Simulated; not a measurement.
# GeSO2NCH2Cl3, a composed functional: a self-consistent calculation at fixed positions

Program: an electronic-structure code (development build), plane waves with its own PAW datasets. The system is an isolated atom, molecule or cluster in a periodic box.

## Input

Lengths are in Å, energies in eV and positions fractional. Keys for the starting density, mixing and convergence are left out.

```yaml
crystal:
  lattice:
    - [13.816429, 0.0, 0.0]
    - [0.0, 11.915139, 0.0]
    - [0.0, 0.0, 11.738237]
  atoms:
    - { symbol: Ge, position: [0.631728992, 0.471035618, 0.473156893] }
    - { symbol: S, position: [0.579362333, 0.589797749, 0.606878839] }
    - { symbol: O, position: [0.468242435, 0.538705985, 0.620093656] }
    - { symbol: "N", position: [0.407212496, 0.607578966, 0.559015427] }
    - { symbol: C, position: [0.309400111, 0.590094535, 0.610316196] }
    - { symbol: O, position: [0.26505027, 0.506988998, 0.587786322] }
    - { symbol: H, position: [0.74241465, 0.465866865, 0.477540465] }
    - { symbol: Cl, position: [0.574294303, 0.298688058, 0.518123068] }
    - { symbol: Cl, position: [0.588355934, 0.52437728, 0.30318946] }
    - { symbol: H, position: [0.403129013, 0.575825344, 0.479864466] }
    - { symbol: Cl, position: [0.25758535, 0.701311942, 0.69681054] }
kpoints:
  mp_grid: { grid: [1, 1, 1], shift: [0, 0, 0] }
magnetization:
  spin_polarized: false
scf:
  occupations: { method: fermi_dirac, width: 0.0143 }
hamiltonian:
  pseudopotentials: { kind: paw }
  xc: { exchange: pbe, correlation: pbe, exx: { coeff: 0.232 } }
basis:
  ecutwfc: 420
```

## Result

- Free energy: -10238.4444 eV per cell, -930.7677 eV per atom (its zero depends on the PAW datasets)
- Valence electrons: 64
- k-points at the start of the run: 1
- Spin: not polarised

Electrons near each atom are the smooth valence density's integral over a sphere (radii in Å: Ge 1.40, S 1.32, O 0.95, N 1.02, C 1.06, H 0.66, Cl 1.28). The spheres may overlap, only waves up to 11 Å⁻¹ are summed, and the values aren't ionic charges.

| Atom | Electrons |
|---|---|
| Ge 1 | 13.28 |
| S 2 | 5.75 |
| O 3 | 5.94 |
| N 4 | 5.58 |
| C 5 | 5.04 |
| O 6 | 5.97 |
| H 7 | 0.68 |
| Cl 8 | 6.17 |
| Cl 9 | 6.22 |
| H 10 | 0.99 |
| Cl 11 | 6.27 |

Long-wave Fourier components of the smooth valence density, as its integral over the cell times exp(-iG·r), in electrons:

| h k l | d, Å | Re | Im |
|---|---|---|---|
| 1 0 0 | 13.816 | -39.1 | -0.33 |
| 0 1 0 | 11.915 | -49.0 | 8.44 |
| 0 0 1 | 11.738 | -47.4 | 13.1 |
| 1 1 0 | 9.023 | 44.2 | -4.06 |
| 1 -1 0 | 9.023 | 17.8 | -1.20 |
| 1 0 1 | 8.946 | 46.3 | -6.58 |
| 1 0 -1 | 8.946 | 14.2 | 0.58 |
| 0 1 1 | 8.362 | 27.5 | -8.44 |
| 0 1 -1 | 8.362 | 46.8 | 4.90 |
| 1 1 1 | 7.154 | -40.5 | 11.5 |
| 1 1 -1 | 7.154 | -23.7 | -6.78 |
| 1 -1 1 | 7.154 | -28.8 | -1.96 |
| 1 -1 -1 | 7.154 | -0.55 | 8.52 |
| 2 0 0 | 6.908 | 0.39 | -16.3 |

This state isn't known to be the ground state.
